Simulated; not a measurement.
# Tb2Mn4Si4, PBE +U: a self-consistent calculation at fixed positions

Program: an electronic-structure code (development build), plane waves with its own PAW datasets. The cell is a known structure type with other elements put in, at an estimated volume. It was generated, and needn't be a real material.

## Input

Lengths are in Å, energies in eV and positions fractional. Keys for the starting density, mixing and convergence are left out.

```yaml
crystal:
  lattice:
    - [4.01124911, 4.01124911, 0.0]
    - [6.01687417, 2.00562506, -5.27632789]
    - [2.00562506, 6.01687417, -5.27632789]
  atoms:
    - { symbol: Tb, position: [0.0, 0.0, 0.0] }
    - { symbol: Tb, position: [0.5, 0.5, 0.5] }
    - { symbol: Mn, position: [0.25, 0.0, 0.5] }
    - { symbol: Mn, position: [0.75, 0.5, 0.0] }
    - { symbol: Mn, position: [0.25, 0.5, 0.0] }
    - { symbol: Mn, position: [0.75, 0.0, 0.5] }
    - { symbol: Si, position: [0.256, 0.122, 0.122] }
    - { symbol: Si, position: [0.756, 0.622, 0.622] }
    - { symbol: Si, position: [0.244, 0.378, 0.378] }
    - { symbol: Si, position: [0.744, 0.878, 0.878] }
kpoints:
  mp_grid: { grid: [5, 4, 4], shift: [0.0, 0.5, 0.5] }
magnetization:
  spin_polarized: true
scf:
  occupations: { method: fermi_dirac }
hamiltonian:
  pseudopotentials: { kind: paw }
  xc: pbe
  hubbard:
    projectors: all-electron-ortho-atomic
    sites:
      - { species: Mn, l: d, u_eff: 3.82 }
      - { species: Tb, l: f, u_eff: 3.28 }
basis:
  ecutwfc: 420
```

## Result

- Free energy: -38021.6030 eV per cell, -3802.1603 eV per atom (its zero depends on the PAW datasets)
- Energy extrapolated to zero smearing: -38021.5323 eV per cell
- Valence electrons: 114
- k-points at the start of the run: 40 (the crystal's symmetry wasn't imposed)
- Spin: collinear
- Total spin moment of the cell: about 15.4 μB

Electrons near each atom are the smooth valence density's integral over a sphere (radii in Å: Tb 1.40, Mn 1.40, Si 1.40). The spheres may overlap, only waves up to 11 Å⁻¹ are summed, and the values aren't ionic charges. The spin moments are the program's own, from other spheres that don't overlap.

| Atom | Electrons | Spin moment, μB |
|---|---|---|
| Tb 1 | 16.72 | -6.10 |
| Tb 2 | 16.72 | 6.03 |
| Mn 3 | 14.55 | 3.73 |
| Mn 4 | 14.55 | 3.73 |
| Mn 5 | 14.55 | 3.73 |
| Mn 6 | 14.55 | 3.73 |
| Si 7 | 3.70 | -0.12 |
| Si 8 | 3.70 | -0.12 |
| Si 9 | 3.70 | -0.12 |
| Si 10 | 3.70 | -0.12 |

Long-wave Fourier components of the smooth valence density, as its integral over the cell times exp(-iG·r), in electrons:

| h k l | d, Å | Re | Im |
|---|---|---|---|
| 0 1 1 | 5.276 | -20.6 | 0.00 |
| 1 1 2 | 3.749 | 21.5 | 0.00 |
| 1 2 1 | 3.749 | 21.5 | 0.00 |
| 1 0 1 | 3.749 | 21.5 | 0.00 |
| 1 1 0 | 3.749 | 21.5 | 0.00 |
| 0 1 -1 | 2.836 | -14.4 | 0.00 |
| 2 2 2 | 2.836 | -14.4 | 0.00 |
| 1 2 3 | 2.645 | 22.6 | 0.00 |
| 1 3 2 | 2.645 | 22.6 | 0.00 |
| 1 -1 0 | 2.645 | 22.6 | 0.00 |
| 1 0 -1 | 2.645 | 22.6 | 0.00 |
| 0 2 2 | 2.638 | 55.4 | 0.00 |
| 2 3 3 | 2.498 | 56.0 | 0.00 |
| 0 0 2 | 2.498 | 56.0 | 0.00 |

A later search on this cell and these settings reached a lower state, so the state above isn't the ground state. An open f shell has many self-consistent states, and a run often ends in a higher one.
